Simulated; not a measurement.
# ZrSi2Cd2, r2SCAN0: a self-consistent calculation at fixed positions

Program: an electronic-structure code (development build), plane waves with its own PAW datasets. The cell is a known structure type with other elements put in, then strained and with its atoms displaced. It was generated, and needn't be a real material.

## Input

Lengths are in Å, energies in eV and positions fractional. Keys for the starting density, mixing and convergence are left out.

```yaml
crystal:
  lattice:
    - [-0.055117, 4.19758, 0.028281]
    - [4.108778, -0.055117, 0.056222]
    - [1.953474, 2.034332, -5.417493]
  atoms:
    - { symbol: Zr, position: [0.025298, 0.023454, 0.0053] }
    - { symbol: Si, position: [0.395706, 0.410477, 0.228817] }
    - { symbol: Si, position: [0.62465, 0.545845, 0.778997] }
    - { symbol: Cd, position: [0.753698, 0.24096, 0.475516] }
    - { symbol: Cd, position: [0.145457, 0.827326, 0.475304] }
kpoints:
  mp_grid: { grid: [3, 3, 2], shift: [0, 0, 0] }
magnetization:
  spin_polarized: false
scf:
  occupations: { method: fermi_dirac, width: 0.0133 }
hamiltonian:
  pseudopotentials: { kind: paw }
  xc: r2scan0
basis:
  ecutwfc: 500
```

## Result

The hybrid ran on the mesh above. Its free energy and density were then corrected to a 5×5×4 mesh, by adding the change that an r2SCAN run showed between the two meshes.

- Free energy: -22005.0534 eV per cell, -4401.0107 eV per atom (its zero depends on the PAW datasets)
- Valence electrons: 60
- k-points at the start of the run: 10
- Spin: not polarised

Electrons near each atom are the smooth valence density's integral over a sphere (radii in Å: Zr 1.40, Si 1.40, Cd 1.40). The spheres may overlap, only waves up to 11 Å⁻¹ are summed, and the values aren't ionic charges.

| Atom | Electrons |
|---|---|
| Zr 1 | 9.76 |
| Si 2 | 3.61 |
| Si 3 | 3.53 |
| Cd 4 | 19.23 |
| Cd 5 | 19.28 |

Long-wave Fourier components of the smooth valence density, as its integral over the cell times exp(-iG·r), in electrons:

| h k l | d, Å | Re | Im |
|---|---|---|---|
| 0 0 1 | 5.458 | -24.3 | -5.70 |
| 1 0 0 | 3.935 | 14.5 | 2.23 |
| 1 0 1 | 3.898 | -4.82 | -5.97 |
| 0 1 0 | 3.879 | 12.1 | -3.41 |
| 0 1 1 | 3.809 | -2.97 | -1.13 |
| 1 -1 0 | 2.975 | -11.1 | -11.6 |
| 1 1 1 | 2.896 | -18.3 | -8.52 |
| 1 0 -1 | 2.768 | -2.31 | -2.07 |
| 0 1 -1 | 2.761 | -0.78 | 1.98 |
| 1 0 2 | 2.730 | 12.6 | 3.71 |
| 0 0 2 | 2.729 | 27.4 | 7.41 |
| 0 1 2 | 2.687 | 12.6 | -0.40 |
| 1 -1 1 | 2.623 | 20.8 | 12.3 |
| 1 -1 -1 | 2.601 | 23.0 | 7.47 |

This state isn't known to be the ground state.
